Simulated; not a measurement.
# Ho4InSn4Ni2, PBE: a self-consistent calculation at fixed positions

Program: an electronic-structure code (development build), plane waves with its own PAW datasets. The cell is a known structure type with other elements put in, then strained and with its atoms displaced. It was generated, and needn't be a real material.

## Input

Lengths are in Å, energies in eV and positions fractional. Keys for the starting density, mixing and convergence are left out.

```yaml
crystal:
  lattice:
    - [-0.0009, 4.429291, -0.062885]
    - [8.168069, -2.216288, 0.016]
    - [2.383661, 0.098606, -6.927513]
  atoms:
    - { symbol: Ho, position: [0.433858, 0.788474, 0.431562] }
    - { symbol: Ho, position: [0.601234, 0.180481, 0.613208] }
    - { symbol: Ho, position: [0.277075, 0.68501, 0.916217] }
    - { symbol: Ho, position: [0.639212, 0.329015, 0.030079] }
    - { symbol: In, position: [0.958942, 0.972733, 0.032755] }
    - { symbol: Sn, position: [0.24727, 0.405739, 0.724263] }
    - { symbol: Sn, position: [0.778181, 0.61134, 0.267946] }
    - { symbol: Sn, position: [0.039452, 0.135679, 0.358708] }
    - { symbol: Sn, position: [0.937092, 0.87108, 0.682701] }
    - { symbol: Ni, position: [0.155236, 0.460286, 0.320853] }
    - { symbol: Ni, position: [0.800263, 0.597721, 0.641538] }
kpoints:
  mp_grid: { grid: [4, 3, 3], shift: [0.5, 0.0, 0.5] }
magnetization:
  spin_polarized: false
scf:
  occupations: { method: fermi_dirac }
  lower_state_search: "off"
hamiltonian:
  pseudopotentials: { kind: paw }
  xc: pbe
basis:
  ecutwfc: 420
```

## Result

- Free energy: -86646.4302 eV per cell, -7876.9482 eV per atom (its zero depends on the PAW datasets)
- Energy extrapolated to zero smearing: -86645.0447 eV per cell
- Valence electrons: 189
- k-points at the start of the run: 18
- Spin: not polarised

Electrons near each atom are the smooth valence density's integral over a sphere (radii in Å: Ho 1.40, In 1.40, Sn 1.40, Ni 1.38). The spheres may overlap, only waves up to 11 Å⁻¹ are summed, and the values aren't ionic charges.

| Atom | Electrons |
|---|---|
| Ho 1 | 19.06 |
| Ho 2 | 19.00 |
| Ho 3 | 19.07 |
| Ho 4 | 18.95 |
| In 5 | 11.45 |
| Sn 6 | 12.48 |
| Sn 7 | 12.54 |
| Sn 8 | 12.50 |
| Sn 9 | 12.68 |
| Ni 10 | 17.71 |
| Ni 11 | 17.85 |

Long-wave Fourier components of the smooth valence density, as its integral over the cell times exp(-iG·r), in electrons:

| h k l | d, Å | Re | Im |
|---|---|---|---|
| 0 1 0 | 7.718 | -26.3 | 10.4 |
| 0 0 1 | 6.921 | -19.7 | 7.58 |
| 0 1 1 | 6.273 | -9.05 | -1.30 |
| 0 1 -1 | 4.476 | 1.15 | -8.31 |
| 1 -1 0 | 4.267 | -6.43 | 0.96 |
| 1 0 0 | 4.245 | 3.05 | 5.16 |
| 0 2 1 | 3.968 | 4.35 | 4.43 |
| 0 2 0 | 3.859 | -12.8 | -7.50 |
| 1 0 1 | 3.824 | -4.08 | -12.0 |
| 1 -1 -1 | 3.739 | -18.3 | -9.02 |
| 0 1 2 | 3.632 | 1.00 | -6.95 |
| 1 -1 1 | 3.534 | 18.4 | -12.3 |
| 0 0 2 | 3.460 | 2.94 | -1.09 |
| 1 0 -1 | 3.443 | 9.09 | 3.99 |

This state isn't known to be the ground state.
